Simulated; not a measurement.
# Ni2S2Tl, BLYP +U: a self-consistent calculation at fixed positions

Program: an electronic-structure code (development build), plane waves with its own PAW datasets. The cell matches entry 1538745 of the Crystallography Open Database, at 1.027 times its volume per atom.

## Input

Lengths are in Å, energies in eV and positions fractional. Keys for the starting density, mixing and convergence are left out.

```yaml
crystal:
  lattice:
    - [-1.91296421, 1.91296421, 6.44212894]
    - [1.91296421, -1.91296421, 6.44212894]
    - [1.91296421, 1.91296421, -6.44212894]
  symmetry: { detect: false, time_reversal: true }
  atoms:
    - { symbol: Ni, position: [0.75, 0.25, 0.5], spin: 2.0 }
    - { symbol: Ni, position: [0.25, 0.75, 0.5], spin: 2.0 }
    - { symbol: S, position: [0.36, 0.36, 0.0] }
    - { symbol: S, position: [0.64, 0.64, 0.0] }
    - { symbol: Tl, position: [0.0, 0.0, 0.0] }
kpoints:
  mp_grid: { grid: [5, 5, 7], shift: [0.5, 0.5, 0.5] }
magnetization:
  spin_polarized: true
scf:
  occupations: { method: fermi_dirac }
  lower_state_search: standard
hamiltonian:
  pseudopotentials: { kind: paw }
  xc: blyp
  hubbard:
    projectors: all-electron-ortho-atomic
    sites: [{ species: Ni, l: d, u_eff: 2.69 }]
basis:
  ecutwfc: 420
```

## Result

- Free energy: -24980.6977 eV per cell, -4996.1395 eV per atom (its zero depends on the PAW datasets)
- Energy extrapolated to zero smearing: -24980.6542 eV per cell
- Valence electrons: 61
- k-points at the start of the run: 88
- Spin: collinear
- Total spin moment of the cell: about 2.7 μB

Electrons near each atom are the smooth valence density's integral over a sphere (radii in Å: Ni 1.38, S 1.32, Tl 1.40). The spheres may overlap, only waves up to 11 Å⁻¹ are summed, and the values aren't ionic charges. The spin moments are the program's own, from other spheres that don't overlap.

| Atom | Electrons | Spin moment, μB |
|---|---|---|
| Ni 1 | 17.62 | 1.06 |
| Ni 2 | 17.62 | 1.06 |
| S 3 | 5.40 | 0.20 |
| S 4 | 5.40 | 0.20 |
| Tl 5 | 11.22 | 0.03 |

Long-wave Fourier components of the smooth valence density, as its integral over the cell times exp(-iG·r), in electrons:

| h k l | d, Å | Re | Im |
|---|---|---|---|
| 1 1 -1 | 6.442 | -24.4 | 0.00 |
| 1 0 -1 | 3.668 | 3.82 | 0.01 |
| 0 1 0 | 3.668 | 3.82 | -0.01 |
| 0 1 -1 | 3.668 | 3.82 | -0.01 |
| 1 0 0 | 3.668 | 3.82 | 0.01 |
| 2 2 -2 | 3.221 | 30.0 | 0.00 |
| 1 2 -2 | 2.857 | 10.8 | 0.03 |
| 1 2 -1 | 2.857 | 10.8 | 0.03 |
| 2 1 -2 | 2.857 | 10.8 | -0.03 |
| 2 1 -1 | 2.857 | 10.8 | -0.03 |
| 0 0 1 | 2.705 | -15.3 | 0.00 |
| 1 -1 0 | 2.705 | -15.2 | -0.02 |
| 0 2 -1 | 2.494 | 29.5 | -0.01 |
| 1 1 0 | 2.494 | 29.5 | 0.00 |

This state isn't known to be the ground state.
